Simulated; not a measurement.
# Ni2Cr4O8, r2SCAN +U: a self-consistent calculation at fixed positions

Program: an electronic-structure code (development build), plane waves with its own PAW datasets. The cell is a known structure type with other elements put in, then strained and with its atoms displaced. It was generated, and needn't be a real material.

## Input

Lengths are in Å, energies in eV and positions fractional. Keys for the starting density, mixing and convergence are left out.

```yaml
crystal:
  lattice:
    - [2.975756, 0.03911, -0.019459]
    - [1.423334, -4.52259, 0.012839]
    - [0.065797, 0.046239, -9.34365]
  atoms:
    - { symbol: Ni, position: [0.040035, 0.751432, 0.764904], spin: 2.0 }
    - { symbol: Ni, position: [0.858282, 0.20333, 0.245745], spin: 2.0 }
    - { symbol: Cr, position: [0.352995, 0.281385, 0.934581], spin: 3.0 }
    - { symbol: Cr, position: [0.606827, 0.763759, 0.433269], spin: 3.0 }
    - { symbol: Cr, position: [0.651204, 0.729147, 0.089223], spin: 3.0 }
    - { symbol: Cr, position: [0.378497, 0.273712, 0.587543], spin: 3.0 }
    - { symbol: O, position: [0.988345, 0.967829, 0.994801], spin: 0.0 }
    - { symbol: O, position: [0.00546, 0.008992, 0.501155], spin: 0.0 }
    - { symbol: O, position: [0.463773, 0.072875, 0.763631], spin: 0.0 }
    - { symbol: O, position: [0.55077, 0.926097, 0.267033], spin: 0.0 }
    - { symbol: O, position: [0.307616, 0.48933, 0.372492], spin: 0.0 }
    - { symbol: O, position: [0.748008, 0.519426, 0.85836], spin: 0.0 }
    - { symbol: O, position: [0.68377, 0.52635, 0.607822], spin: 0.0 }
    - { symbol: O, position: [0.29961, 0.490873, 0.126293], spin: 0.0 }
kpoints:
  mp_grid: { grid: [6, 4, 2], shift: [0.5, 0.5, 0.5] }
magnetization:
  spin_polarized: true
scf:
  occupations: { method: fermi_dirac }
  lower_state_search: full
hamiltonian:
  pseudopotentials: { kind: paw }
  xc: r2scan
  hubbard:
    projectors: all-electron-ortho-atomic
    sites:
      - { species: Cr, l: d, u_eff: 5.73 }
      - { species: Ni, l: d, u_eff: 5.47 }
basis:
  ecutwfc: 500
```

## Result

- Free energy: -29758.0163 eV per cell, -2125.5726 eV per atom (its zero depends on the PAW datasets)
- Energy extrapolated to zero smearing: -29758.0163 eV per cell
- Valence electrons: 140
- k-points at the start of the run: 24
- Spin: collinear
- Total spin moment of the cell: about 0.0 μB

Electrons near each atom are the smooth valence density's integral over a sphere (radii in Å: Ni 1.38, Cr 1.40, O 0.95). The spheres may overlap, only waves up to 11 Å⁻¹ are summed, and the values aren't ionic charges. The spin moments are the program's own, from other spheres that don't overlap.

| Atom | Electrons | Spin moment, μB |
|---|---|---|
| Ni 1 | 17.76 | 1.64 |
| Ni 2 | 17.59 | -1.65 |
| Cr 3 | 14.05 | -2.36 |
| Cr 4 | 14.80 | 2.20 |
| Cr 5 | 14.41 | 2.30 |
| Cr 6 | 14.40 | -2.20 |
| O 7 | 5.81 | 0.01 |
| O 8 | 5.87 | 0.01 |
| O 9 | 5.88 | 0.09 |
| O 10 | 6.01 | -0.08 |
| O 11 | 5.80 | -0.01 |
| O 12 | 5.87 | 0.01 |
| O 13 | 5.94 | 0.01 |
| O 14 | 5.92 | -0.01 |

Long-wave Fourier components of the smooth valence density, as the integral over the cell of the density times exp(-iG·r), in electrons:

| h k l | d, Å | Re | Im |
|---|---|---|---|
| 0 0 1 | 9.343 | 0.98 | -0.19 |
| 0 0 2 | 4.671 | -5.47 | 0.93 |
| 0 1 0 | 4.541 | -0.87 | 2.55 |
| 0 1 -1 | 4.099 | 4.35 | 5.37 |
| 0 1 1 | 4.069 | -8.27 | -4.72 |
| 0 1 -2 | 3.272 | -1.61 | -3.08 |
| 0 1 2 | 3.240 | -8.23 | 3.48 |
| 0 0 3 | 3.114 | -6.70 | 0.79 |
| 1 0 0 | 2.850 | -7.56 | 7.18 |
| 1 1 0 | 2.804 | -5.13 | 10.0 |
| 1 0 1 | 2.738 | 21.1 | 4.99 |
| 1 0 -1 | 2.714 | -10.3 | -5.74 |
| 1 1 1 | 2.693 | -20.5 | -4.78 |
| 1 1 -1 | 2.679 | 17.2 | 12.7 |

This state isn't known to be the ground state.
